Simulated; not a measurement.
# EuB6, PBE: a self-consistent calculation at fixed positions

Program: an electronic-structure code (development build), plane waves with its own PAW datasets. The cell matches entry 1008905 of the Crystallography Open Database, at 1.039 times its volume per atom.

## Input

Lengths are in Å, energies in eV and positions fractional. Keys for the starting density, mixing and convergence are left out.

```yaml
crystal:
  lattice:
    - [4.244308, 0.0, 0.0]
    - [0.0, 4.244308, 0.0]
    - [0.0, 0.0, 4.244308]
  atoms:
    - { symbol: Eu, position: [0.0, 0.0, 0.0] }
    - { symbol: B, position: [0.2043, 0.5, 0.5] }
    - { symbol: B, position: [0.5, 0.2043, 0.5] }
    - { symbol: B, position: [0.7957, 0.5, 0.5] }
    - { symbol: B, position: [0.5, 0.7957, 0.5] }
    - { symbol: B, position: [0.5, 0.5, 0.2043] }
    - { symbol: B, position: [0.5, 0.5, 0.7957] }
kpoints:
  mp_grid: { grid: [4, 4, 4], shift: [0.5, 0.5, 0.5] }
magnetization:
  spin_polarized: false
scf:
  occupations: { method: fermi_dirac }
  lower_state_search: "off"
hamiltonian:
  pseudopotentials: { kind: paw }
  xc: pbe
basis:
  ecutwfc: 420
```

## Result

- Free energy: -9698.5596 eV per cell, -1385.5085 eV per atom (its zero depends on the PAW datasets)
- Energy extrapolated to zero smearing: -9698.1300 eV per cell
- Valence electrons: 35
- k-points at the start of the run: 4
- Spin: not polarised

Electrons near each atom are the smooth valence density's integral over a sphere (radii in Å: Eu 1.40, B 1.15). The spheres may overlap, only waves up to 11 Å⁻¹ are summed, and the values aren't ionic charges.

| Atom | Electrons |
|---|---|
| Eu 1 | 14.65 |
| B 2 | 3.44 |
| B 3 | 3.44 |
| B 4 | 3.44 |
| B 5 | 3.44 |
| B 6 | 3.44 |
| B 7 | 3.44 |

Long-wave Fourier components of the smooth valence density, as its integral over the cell times exp(-iG·r), in electrons:

| h k l | d, Å | Re | Im |
|---|---|---|---|
| 0 0 1 | 4.244 | 5.17 | 0.00 |
| 0 1 0 | 4.244 | 5.17 | 0.00 |
| 1 0 0 | 4.244 | 5.17 | 0.00 |
| 0 1 1 | 3.001 | 10.8 | 0.00 |
| 0 1 -1 | 3.001 | 10.8 | 0.00 |
| 1 0 1 | 3.001 | 10.8 | 0.00 |
| 1 0 -1 | 3.001 | 10.8 | 0.00 |
| 1 1 0 | 3.001 | 10.8 | 0.00 |
| 1 -1 0 | 3.001 | 10.8 | 0.00 |
| 1 1 1 | 2.450 | 9.57 | 0.00 |
| 1 1 -1 | 2.450 | 9.57 | 0.00 |
| 1 -1 1 | 2.450 | 9.57 | 0.00 |
| 1 -1 -1 | 2.450 | 9.57 | 0.00 |
| 0 0 2 | 2.122 | 8.02 | 0.00 |

This state isn't known to be the ground state.
